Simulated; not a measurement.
# Bi4Cm4, r2SCAN +U: a self-consistent calculation at fixed positions

Program: an electronic-structure code (development build), plane waves with its own PAW datasets. The cell is strained, with displaced atoms. It was generated, and needn't be a real material.

## Input

Lengths are in Å, energies in eV and positions fractional. Keys for the starting density, mixing and convergence are left out.

```yaml
crystal:
  lattice:
    - [-3.180876, 3.174785, 6.321635]
    - [3.151574, -3.122695, 6.280939]
    - [3.169647, 3.152162, 0.005697]
  atoms:
    - { symbol: Bi, position: [0.043059, 0.970156, 0.082221], spin: 0.0 }
    - { symbol: Bi, position: [0.012504, 0.504244, 0.497257], spin: 0.0 }
    - { symbol: Bi, position: [0.465861, 0.005132, 0.456964], spin: 0.0 }
    - { symbol: Bi, position: [0.505298, 0.438008, 0.964106], spin: 0.0 }
    - { symbol: Cm, position: [0.271458, 0.223835, 0.961119], spin: 7.0 }
    - { symbol: Cm, position: [0.282583, 0.704877, 0.485905], spin: -7.0 }
    - { symbol: Cm, position: [0.783389, 0.1904, 0.392095], spin: 7.0 }
    - { symbol: Cm, position: [0.771653, 0.734349, 0.043046], spin: -7.0 }
kpoints:
  mp_grid: { grid: [3, 3, 4], shift: [0.0, 0.0, 0.0] }
magnetization:
  spin_polarized: true
  magnetic_field: 5.62
scf:
  occupations: { method: fermi_dirac }
hamiltonian:
  pseudopotentials: { kind: paw }
  xc: r2scan
  hubbard:
    projectors: all-electron-ortho-atomic
    sites: [{ species: Cm, l: f, u_eff: 4.06 }]
basis:
  ecutwfc: 500
```

## Result

- Free energy: -114445.0572 eV per cell, -14305.6322 eV per atom (its zero depends on the PAW datasets)
- Energy extrapolated to zero smearing: -114445.0443 eV per cell
- Valence electrons: 132
- k-points at the start of the run: 19
- Spin: collinear
- Total spin moment of the cell: about 0.0 μB

Electrons near each atom are the smooth valence density's integral over a sphere (radii in Å: Bi 1.40, Cm 1.40). The spheres may overlap, only waves up to 11 Å⁻¹ are summed, and the values aren't ionic charges. The spin moments are the program's own, from other spheres that don't overlap.

| Atom | Electrons | Spin moment, μB |
|---|---|---|
| Bi 1 | 13.32 | 0.00 |
| Bi 2 | 13.16 | 0.01 |
| Bi 3 | 13.21 | 0.00 |
| Bi 4 | 13.19 | 0.00 |
| Cm 5 | 15.44 | 6.85 |
| Cm 6 | 15.35 | -6.89 |
| Cm 7 | 15.41 | 6.71 |
| Cm 8 | 15.25 | -6.93 |

Long-wave Fourier components of the smooth valence density, as its integral over the cell times exp(-iG·r), in electrons:

| h k l | d, Å | Re | Im |
|---|---|---|---|
| 1 0 0 | 7.318 | -0.14 | -7.06 |
| 0 1 0 | 7.255 | 3.11 | -2.08 |
| 1 1 0 | 6.301 | -0.80 | 6.25 |
| 0 0 1 | 4.470 | 0.76 | -15.8 |
| 1 -1 0 | 4.465 | 0.94 | -5.17 |
| 1 0 -1 | 3.820 | -11.6 | 9.92 |
| 0 1 1 | 3.816 | 2.36 | -15.8 |
| 2 1 0 | 3.815 | -2.41 | -0.70 |
| 1 0 1 | 3.810 | 8.72 | -3.50 |
| 0 1 -1 | 3.796 | -1.15 | 6.23 |
| 1 2 0 | 3.788 | 2.93 | -7.75 |
| 2 0 0 | 3.659 | -6.42 | 12.2 |
| 1 1 1 | 3.650 | -6.10 | -6.79 |
| 1 1 -1 | 3.641 | -5.85 | 8.77 |

This state isn't known to be the ground state. An open f shell has many self-consistent states, and a run often ends in a higher one.
